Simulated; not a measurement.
# F4Au2Cr2, r2SCAN: a self-consistent calculation at fixed positions

Program: an electronic-structure code (development build), plane waves with its own PAW datasets. The cell is a known structure type with other elements put in, at an estimated volume. It was generated, and needn't be a real material.

## Input

Lengths are in Å, energies in eV and positions fractional. Keys for the starting density, mixing and convergence are left out.

```yaml
crystal:
  lattice:
    - [2.94274295, 0.0, 0.0]
    - [-1.47137197, 2.5484913, 0.0]
    - [0.0, 0.0, 12.60173733]
  atoms:
    - { symbol: F, position: [0.3333, 0.6667, 0.075] }
    - { symbol: F, position: [0.6666, 0.3333, 0.575] }
    - { symbol: F, position: [0.3333, 0.6667, 0.425] }
    - { symbol: F, position: [0.6667, 0.3334, 0.925] }
    - { symbol: Au, position: [0.3333, 0.6667, 0.25] }
    - { symbol: Au, position: [0.6666, 0.3333, 0.75] }
    - { symbol: Cr, position: [0.0, 0.0, 0.0] }
    - { symbol: Cr, position: [0.0, 0.0, 0.5] }
kpoints:
  mp_grid: { grid: [7, 7, 2], shift: [0.0, 0.0, 0.0] }
magnetization:
  spin_polarized: false
scf:
  occupations: { method: fermi_dirac }
  lower_state_search: "off"
hamiltonian:
  pseudopotentials: { kind: paw }
  xc: r2scan
basis:
  ecutwfc: 500
```

## Result

- Free energy: -36325.1424 eV per cell, -4540.6428 eV per atom (its zero depends on the PAW datasets)
- Energy extrapolated to zero smearing: -36324.9355 eV per cell
- Valence electrons: 94
- k-points at the start of the run: 50
- Spin: not polarised

Electrons near each atom are the smooth valence density's integral over a sphere (radii in Å: F 0.96, Au 1.40, Cr 1.40). The spheres may overlap, only waves up to 11 Å⁻¹ are summed, and the values aren't ionic charges.

| Atom | Electrons |
|---|---|
| F 1 | 6.87 |
| F 2 | 6.87 |
| F 3 | 6.87 |
| F 4 | 6.87 |
| Au 5 | 17.86 |
| Au 6 | 17.86 |
| Cr 7 | 14.35 |
| Cr 8 | 14.35 |

Long-wave Fourier components of the smooth valence density, as its integral over the cell times exp(-iG·r), in electrons:

| h k l | d, Å | Re | Im |
|---|---|---|---|
| 0 0 2 | 6.301 | 6.60 | 0.00 |
| 0 0 4 | 3.150 | 37.2 | 0.00 |
| 0 1 0 | 2.549 | -3.00 | 0.00 |
| 1 -1 0 | 2.549 | -3.01 | -0.01 |
| 1 0 0 | 2.549 | -3.00 | 0.00 |
| 0 1 1 | 2.498 | 24.5 | 0.00 |
| 0 1 -1 | 2.498 | -24.5 | 0.00 |
| 1 -1 1 | 2.498 | 24.5 | 0.01 |
| 1 -1 -1 | 2.498 | -24.5 | -0.01 |
| 1 0 1 | 2.498 | -24.5 | -0.01 |
| 1 0 -1 | 2.498 | 24.5 | 0.01 |
| 0 1 2 | 2.363 | 19.4 | 0.00 |
| 0 1 -2 | 2.363 | 19.4 | 0.00 |
| 1 -1 2 | 2.363 | 19.4 | 0.00 |

This state isn't known to be the ground state.
